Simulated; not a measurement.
# Zr2Ba2C2O6, r2SCAN: a self-consistent calculation at fixed positions

Program: an electronic-structure code (development build), plane waves with its own PAW datasets. The cell is a known structure type with other elements put in, at an estimated volume. It was generated, and needn't be a real material.

## Input

Lengths are in Å, energies in eV and positions fractional. Keys for the starting density, mixing and convergence are left out.

```yaml
crystal:
  lattice:
    - [5.145952, 0.0, 0.0]
    - [-2.572976, 4.456526, 0.0]
    - [0.0, 0.0, 12.446113]
  atoms:
    - { symbol: Zr, position: [0.3333, 0.6667, 0.305] }
    - { symbol: Zr, position: [0.6666, 0.3333, 0.805] }
    - { symbol: Ba, position: [0.3333, 0.6667, 0.0] }
    - { symbol: Ba, position: [0.6666, 0.3333, 0.5] }
    - { symbol: C, position: [0.0, 0.0, 0.422] }
    - { symbol: C, position: [0.0, 0.0, 0.922] }
    - { symbol: O, position: [0.137, 0.863, 0.425] }
    - { symbol: O, position: [0.274, 0.137, 0.925] }
    - { symbol: O, position: [0.137, 0.274, 0.425] }
    - { symbol: O, position: [0.863, 0.137, 0.925] }
    - { symbol: O, position: [0.726, 0.863, 0.425] }
    - { symbol: O, position: [0.863, 0.726, 0.925] }
kpoints:
  mp_grid: { grid: [4, 4, 2], shift: [0.0, 0.0, 0.0] }
magnetization:
  spin_polarized: false
scf:
  occupations: { method: fermi_dirac }
  lower_state_search: "off"
hamiltonian:
  pseudopotentials: { kind: paw }
  xc: r2scan
basis:
  ecutwfc: 500
```

## Result

- Free energy: -24232.2451 eV per cell, -2019.3538 eV per atom (its zero depends on the PAW datasets)
- Energy extrapolated to zero smearing: -24232.0506 eV per cell
- Valence electrons: 88
- k-points at the start of the run: 14
- Spin: not polarised

Electrons near each atom are the smooth valence density's integral over a sphere (radii in Å: Zr 1.40, Ba 1.40, C 1.06, O 0.95). The spheres may overlap, only waves up to 11 Å⁻¹ are summed, and the values aren't ionic charges.

| Atom | Electrons |
|---|---|
| Zr 1 | 9.76 |
| Zr 2 | 9.76 |
| Ba 3 | 7.38 |
| Ba 4 | 7.38 |
| C 5 | 6.81 |
| C 6 | 6.81 |
| O 7 | 6.13 |
| O 8 | 6.13 |
| O 9 | 6.13 |
| O 10 | 6.13 |
| O 11 | 6.13 |
| O 12 | 6.13 |

Long-wave Fourier components of the smooth valence density, as its integral over the cell times exp(-iG·r), in electrons:

| h k l | d, Å | Re | Im |
|---|---|---|---|
| 0 0 2 | 6.223 | 22.8 | 45.0 |
| 0 1 0 | 4.457 | 3.68 | 0.00 |
| 1 0 0 | 4.457 | 3.67 | 0.00 |
| 1 -1 0 | 4.457 | 3.67 | 0.00 |
| 0 1 1 | 4.196 | 15.2 | 0.02 |
| 0 1 -1 | 4.196 | -15.2 | 0.02 |
| 1 0 1 | 4.196 | -15.2 | -0.02 |
| 1 0 -1 | 4.196 | 15.2 | -0.01 |
| 1 -1 1 | 4.196 | 15.2 | 0.02 |
| 1 -1 -1 | 4.196 | -15.2 | 0.01 |
| 0 1 2 | 3.623 | 10.2 | 8.65 |
| 0 1 -2 | 3.623 | 10.2 | -8.65 |
| 1 0 2 | 3.623 | 10.2 | 8.65 |
| 1 0 -2 | 3.623 | 10.2 | -8.65 |

This state isn't known to be the ground state.
